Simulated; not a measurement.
# La2I4, PBE: a self-consistent calculation at fixed positions

Program: an electronic-structure code (development build), plane waves with its own PAW datasets. The cell is disordered. It was generated, and needn't be a real material.

## Input

Lengths are in Å, energies in eV and positions fractional. Keys for the starting density, mixing and convergence are left out.

```yaml
crystal:
  lattice:
    - [5.995833, 0.534126, 0.089272]
    - [1.542957, 6.455262, 0.405856]
    - [1.293763, -0.727874, 6.293544]
  atoms:
    - { symbol: La, position: [0.90372, 0.283711, 0.015576] }
    - { symbol: La, position: [0.275581, 0.53608, 0.573489] }
    - { symbol: I, position: [0.608925, 0.972731, 0.715192] }
    - { symbol: I, position: [0.158422, 0.06813, 0.449194] }
    - { symbol: I, position: [0.808755, 0.812621, 0.171571] }
    - { symbol: I, position: [0.364174, 0.729923, 0.058931] }
kpoints:
  mp_grid: { grid: [3, 3, 3], shift: [0.5, 0.5, 0.5] }
magnetization:
  spin_polarized: false
scf:
  occupations: { method: fermi_dirac }
  lower_state_search: "off"
hamiltonian:
  pseudopotentials: { kind: paw }
  xc: pbe
basis:
  ecutwfc: 420
```

## Result

- Free energy: -42554.1072 eV per cell, -7092.3512 eV per atom (its zero depends on the PAW datasets)
- Energy extrapolated to zero smearing: -42553.9812 eV per cell
- Valence electrons: 90
- k-points at the start of the run: 14
- Spin: not polarised

Electrons near each atom are the smooth valence density's integral over a sphere (radii in Å: La 1.40, I 1.40). The spheres may overlap, only waves up to 11 Å⁻¹ are summed, and the values aren't ionic charges.

| Atom | Electrons |
|---|---|
| La 1 | 8.09 |
| La 2 | 8.09 |
| I 3 | 15.10 |
| I 4 | 15.11 |
| I 5 | 15.13 |
| I 6 | 15.13 |

Long-wave Fourier components of the smooth valence density, as its integral over the cell times exp(-iG·r), in electrons:

| h k l | d, Å | Re | Im |
|---|---|---|---|
| 0 0 1 | 6.314 | 4.39 | -5.73 |
| 0 1 0 | 6.287 | 22.3 | 18.6 |
| 1 0 0 | 5.573 | -2.49 | -3.49 |
| 1 1 0 | 5.069 | -3.23 | -4.94 |
| 1 0 1 | 4.714 | -5.14 | 0.66 |
| 0 1 -1 | 4.628 | -19.7 | 12.9 |
| 0 1 1 | 4.300 | 1.09 | 17.3 |
| 1 1 1 | 4.248 | -1.58 | -9.10 |
| 1 0 -1 | 3.791 | -3.06 | 25.6 |
| 1 1 -1 | 3.712 | 13.2 | 4.49 |
| 1 -1 0 | 3.625 | 1.97 | 20.4 |
| 1 -1 1 | 3.426 | -21.1 | -6.48 |
| 1 2 0 | 3.224 | -25.1 | -5.76 |
| 0 0 2 | 3.157 | 7.61 | -18.3 |

This state isn't known to be the ground state.
